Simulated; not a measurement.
# AuMoS2, a composed functional: a self-consistent calculation at fixed positions

Program: an electronic-structure code (development build), plane waves with its own PAW datasets. The cell is a known structure type with other elements put in, at an estimated volume. It was generated, and needn't be a real material.

## Input

Lengths are in Å, energies in eV and positions fractional. Keys for the starting density, mixing and convergence are left out.

```yaml
crystal:
  lattice:
    - [1.752077, 3.034686, 0.0]
    - [-1.752077, 3.034686, 0.0]
    - [-1.752077, 1.011559, 7.199228]
  atoms:
    - { symbol: Au, position: [0.8327, 0.3346, 0.4982] }
    - { symbol: Mo, position: [0.3333, 0.3334, 0.9999], spin: 2.0 }
    - { symbol: S, position: [0.9403, 0.1194, 0.821] }
    - { symbol: S, position: [0.7253, 0.5494, 0.176] }
kpoints:
  mp_grid: { grid: [6, 6, 3], shift: [0, 0, 0] }
magnetization:
  spin_polarized: true
scf:
  occupations: { method: fermi_dirac }
hamiltonian:
  pseudopotentials: { kind: paw }
  xc:
    exchange: pbe
    correlation: pbe
    exx: { coeff: 0.198, omega: 0.19 }
basis:
  ecutwfc: 420
```

## Result

- Free energy: -19915.2018 eV per cell, -4978.8004 eV per atom (its zero depends on the PAW datasets)
- Energy extrapolated to zero smearing: -19915.1886 eV per cell
- Valence electrons: 45
- k-points at the start of the run: 34
- Spin: collinear
- Total spin moment of the cell: about 2.9 μB

Electrons near each atom are the smooth valence density's integral over a sphere (radii in Å: Au 1.40, Mo 1.40, S 1.32). The spheres may overlap, only waves up to 11 Å⁻¹ are summed, and the values aren't ionic charges. The spin moments are the program's own, from other spheres that don't overlap.

| Atom | Electrons | Spin moment, μB |
|---|---|---|
| Au 1 | 17.88 | 0.04 |
| Mo 2 | 12.92 | 1.81 |
| S 3 | 5.73 | 0.07 |
| S 4 | 5.75 | 0.06 |

Long-wave Fourier components of the smooth valence density, as its integral over the cell times exp(-iG·r), in electrons:

| h k l | d, Å | Re | Im |
|---|---|---|---|
| 0 0 1 | 7.199 | -0.36 | -0.14 |
| 0 0 2 | 3.600 | 18.4 | 0.24 |
| 0 1 1 | 3.005 | 4.00 | 7.02 |
| 1 0 0 | 3.005 | 3.99 | 7.03 |
| 1 1 0 | 3.005 | 3.99 | -7.03 |
| 0 1 0 | 2.921 | -10.1 | -17.3 |
| 1 0 -1 | 2.921 | -10.1 | -17.3 |
| 1 1 1 | 2.921 | -10.1 | 17.3 |
| 1 0 1 | 2.646 | -6.56 | -11.6 |
| 1 1 -1 | 2.646 | -6.56 | 11.6 |
| 0 1 2 | 2.646 | -6.57 | -11.6 |
| 0 1 -1 | 2.483 | 0.16 | 0.02 |
| 1 0 -2 | 2.483 | 0.15 | 0.02 |
| 1 1 2 | 2.483 | 0.15 | -0.02 |

This state isn't known to be the ground state.
